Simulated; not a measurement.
# Sr4Zn2N4, r2SCAN: a self-consistent calculation at fixed positions

Program: an electronic-structure code (development build), plane waves with its own PAW datasets. The cell is strained, with displaced atoms. It was generated, and needn't be a real material.

## Input

Lengths are in Å, energies in eV and positions fractional. Keys for the starting density, mixing and convergence are left out.

```yaml
crystal:
  lattice:
    - [-2.03921, 1.963694, 6.475578]
    - [3.962687, -0.119454, 0.001109]
    - [-0.238908, 7.566977, 0.014578]
  atoms:
    - { symbol: Sr, position: [0.686551, 0.341079, 0.33067] }
    - { symbol: Sr, position: [0.674612, 0.338359, 0.834188] }
    - { symbol: Sr, position: [0.311883, 0.635594, 0.164947] }
    - { symbol: Sr, position: [0.322606, 0.65995, 0.680432] }
    - { symbol: Zn, position: [0.978368, 0.98642, 0.00846] }
    - { symbol: Zn, position: [0.005658, 0.020641, 0.497395] }
    - { symbol: "N", position: [0.297395, 0.132313, 0.922849] }
    - { symbol: "N", position: [0.279499, 0.146419, 0.42785] }
    - { symbol: "N", position: [0.705327, 0.844253, 0.579741] }
    - { symbol: "N", position: [0.704404, 0.849567, 0.066704] }
kpoints:
  mp_grid: { grid: [3, 5, 3], shift: [0.5, 0.0, 0.0] }
magnetization:
  spin_polarized: false
scf:
  occupations: { method: gaussian, width: 0.0407 }
  lower_state_search: "off"
hamiltonian:
  pseudopotentials: { kind: paw }
  xc: r2scan
basis:
  ecutwfc: 500
```

## Result

- Free energy: -22417.5392 eV per cell, -2241.7539 eV per atom (its zero depends on the PAW datasets)
- Energy extrapolated to zero smearing: -22417.5392 eV per cell
- Valence electrons: 84
- k-points at the start of the run: 23
- Spin: not polarised

Electrons near each atom are the smooth valence density's integral over a sphere (radii in Å: Sr 1.40, Zn 1.40, N 1.02). The spheres may overlap, only waves up to 11 Å⁻¹ are summed, and the values aren't ionic charges.

| Atom | Electrons |
|---|---|
| Sr 1 | 8.07 |
| Sr 2 | 8.13 |
| Sr 3 | 8.09 |
| Sr 4 | 8.11 |
| Zn 5 | 11.80 |
| Zn 6 | 11.94 |
| N 7 | 4.72 |
| N 8 | 4.80 |
| N 9 | 4.74 |
| N 10 | 4.83 |

Long-wave Fourier components of the smooth valence density, as the integral over the cell of the density times exp(-iG·r), in electrons:

| h k l | d, Å | Re | Im |
|---|---|---|---|
| 0 0 1 | 7.246 | 0.95 | 0.05 |
| 1 0 0 | 6.473 | 3.04 | 0.88 |
| 1 0 1 | 5.696 | -0.81 | -0.63 |
| 1 0 -1 | 4.264 | -1.05 | 3.23 |
| 0 1 0 | 3.785 | 15.6 | -0.52 |
| 1 -1 0 | 3.783 | 16.9 | 1.56 |
| 1 0 2 | 3.631 | 16.3 | 0.77 |
| 0 0 2 | 3.623 | 16.0 | -0.15 |
| 1 -1 1 | 3.564 | -0.33 | -1.13 |
| 0 1 1 | 3.391 | -1.04 | 2.40 |
| 2 0 1 | 3.327 | -0.67 | 3.45 |
| 0 1 -1 | 3.319 | 0.71 | 1.99 |
| 2 0 0 | 3.236 | -9.73 | 0.95 |
| 1 -1 -1 | 3.177 | -0.76 | 0.55 |

This state isn't known to be the ground state.
